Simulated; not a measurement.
# Co4Zn2Hg2N, a composed functional: a self-consistent calculation at fixed positions

Program: an electronic-structure code (development build), plane waves with its own PAW datasets. The cell is a crystal's, with a point defect. It was generated, and needn't be a real material.

## Input

Lengths are in Å, energies in eV and positions fractional. Keys for the starting density, mixing and convergence are left out.

```yaml
crystal:
  lattice:
    - [5.494058, 0.044713, 0.033174]
    - [0.022357, 2.868383, -0.026013]
    - [2.78844, -0.042587, 7.220728]
  atoms:
    - { symbol: Co, position: [0.134205, 0.495961, 0.244545] }
    - { symbol: Co, position: [0.623728, 0.448025, 0.261635] }
    - { symbol: Co, position: [0.367433, 0.585114, 0.777824] }
    - { symbol: Co, position: [0.881177, 0.486061, 0.76482] }
    - { symbol: Zn, position: [0.013633, 0.032016, 0.004237] }
    - { symbol: Zn, position: [0.48088, 0.040324, 0.998921] }
    - { symbol: Hg, position: [0.264566, 0.983121, 0.488216] }
    - { symbol: Hg, position: [0.754411, 0.943675, 0.505867] }
    - { symbol: "N", position: [0.645128, 0.019305, 0.78529] }
kpoints:
  mp_grid: { grid: [4, 6, 3], shift: [0.5, 0.5, 0.0] }
magnetization:
  spin_polarized: false
scf:
  occupations: { method: gaussian, width: 0.1518 }
  lower_state_search: "off"
hamiltonian:
  pseudopotentials: { kind: paw }
  xc: { exchange: r2scan, correlation: pbe }
total_charge: -1
basis:
  ecutwfc: 500
```

## Result

- Free energy: -55186.0798 eV per cell, -6131.7866 eV per atom (its zero depends on the PAW datasets)
- Energy extrapolated to zero smearing: -55186.0313 eV per cell
- Valence electrons: 138
- k-points at the start of the run: 36
- Spin: not polarised

Electrons near each atom are the smooth valence density's integral over a sphere (radii in Å: Co 1.39, Zn 1.40, Hg 1.40, N 1.02). The spheres may overlap, only waves up to 11 Å⁻¹ are summed, and the values aren't ionic charges.

| Atom | Electrons |
|---|---|
| Co 1 | 16.76 |
| Co 2 | 16.73 |
| Co 3 | 17.02 |
| Co 4 | 17.31 |
| Zn 5 | 11.57 |
| Zn 6 | 12.79 |
| Hg 7 | 19.04 |
| Hg 8 | 19.19 |
| N 9 | 5.48 |

Long-wave Fourier components of the smooth valence density, as its integral over the cell times exp(-iG·r), in electrons:

| h k l | d, Å | Re | Im |
|---|---|---|---|
| 0 0 1 | 7.203 | -9.43 | 3.27 |
| 1 0 1 | 5.153 | -4.15 | -4.70 |
| 1 0 0 | 5.112 | -3.43 | -0.34 |
| 1 0 2 | 3.637 | 2.03 | -8.56 |
| 0 0 2 | 3.601 | -10.3 | 10.6 |
| 1 0 -1 | 3.594 | 5.18 | -2.45 |
| 0 1 0 | 2.868 | -4.56 | 2.29 |
| 2 0 1 | 2.747 | -6.58 | 1.26 |
| 0 1 -1 | 2.681 | 0.64 | -11.1 |
| 0 1 1 | 2.648 | -16.8 | -3.90 |
| 2 0 2 | 2.577 | -8.55 | 4.85 |
| 1 0 3 | 2.564 | -0.13 | 0.59 |
| 2 0 0 | 2.556 | -8.43 | 0.27 |
| 1 0 -2 | 2.539 | -0.56 | 1.65 |

This state isn't known to be the ground state.
